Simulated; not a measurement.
# N4Tl2Al2, a composed functional: a self-consistent calculation at fixed positions

Program: an electronic-structure code (development build), plane waves with its own PAW datasets. The cell is a known structure type with other elements put in, at an estimated volume. It was generated, and needn't be a real material.

## Input

Lengths are in Å, energies in eV and positions fractional. Keys for the starting density, mixing and convergence are left out.

```yaml
crystal:
  lattice:
    - [2.779089, 4.813519, 0.0]
    - [-2.779089, 4.813519, 0.0]
    - [-2.779089, 1.604503, 4.77595]
  atoms:
    - { symbol: "N", position: [0.5, 0.5, 0.0] }
    - { symbol: "N", position: [0.0, 0.5, 0.0] }
    - { symbol: "N", position: [0.5, 0.0, 0.0] }
    - { symbol: "N", position: [0.5, 0.0, 0.5] }
    - { symbol: Tl, position: [0.123, 0.754, 0.369] }
    - { symbol: Tl, position: [0.877, 0.246, 0.631] }
    - { symbol: Al, position: [0.381, 0.238, 0.143] }
    - { symbol: Al, position: [0.619, 0.762, 0.857] }
kpoints:
  mp_grid: { grid: [4, 5, 4], shift: [0.5, 0.0, 0.0] }
magnetization:
  spin_polarized: false
scf:
  occupations: { method: fermi_dirac }
  lower_state_search: "off"
hamiltonian:
  pseudopotentials: { kind: paw }
  xc:
    exchange: { pbe: { weight: 1.0, kappa: 1.162, mu: 0.208 } }
    correlation: pbe
basis:
  ecutwfc: 420
```

## Result

- Free energy: -25473.7145 eV per cell, -3184.2143 eV per atom (its zero depends on the PAW datasets)
- Energy extrapolated to zero smearing: -25473.6332 eV per cell
- Valence electrons: 52
- k-points at the start of the run: 40
- Spin: not polarised

Electrons near each atom are the smooth valence density's integral over a sphere (radii in Å: N 1.02, Tl 1.40, Al 1.40). The spheres may overlap, only waves up to 11 Å⁻¹ are summed, and the values aren't ionic charges.

| Atom | Electrons |
|---|---|
| N 1 | 4.81 |
| N 2 | 4.81 |
| N 3 | 4.81 |
| N 4 | 4.90 |
| Tl 5 | 11.14 |
| Tl 6 | 11.14 |
| Al 7 | 4.90 |
| Al 8 | 4.90 |

Long-wave Fourier components of the smooth valence density, as its integral over the cell times exp(-iG·r), in electrons:

| h k l | d, Å | Re | Im |
|---|---|---|---|
| 0 0 1 | 4.776 | -2.62 | 0.00 |
| 0 1 1 | 4.563 | 2.82 | 0.00 |
| 1 0 0 | 4.563 | 2.82 | 0.00 |
| 1 1 0 | 4.563 | 2.82 | 0.00 |
| 0 1 0 | 3.995 | 0.65 | 0.00 |
| 1 0 -1 | 3.995 | 0.65 | 0.00 |
| 1 1 1 | 3.995 | 0.65 | 0.00 |
| 0 1 2 | 2.874 | -14.1 | 0.00 |
| 1 0 1 | 2.874 | -14.1 | 0.00 |
| 1 1 -1 | 2.874 | -14.1 | 0.00 |
| 1 -1 -1 | 2.779 | 13.5 | 0.00 |
| 1 2 1 | 2.779 | 13.5 | 0.00 |
| 2 1 0 | 2.779 | 13.5 | 0.00 |
| 0 1 -1 | 2.462 | -13.5 | 0.00 |

This state isn't known to be the ground state.
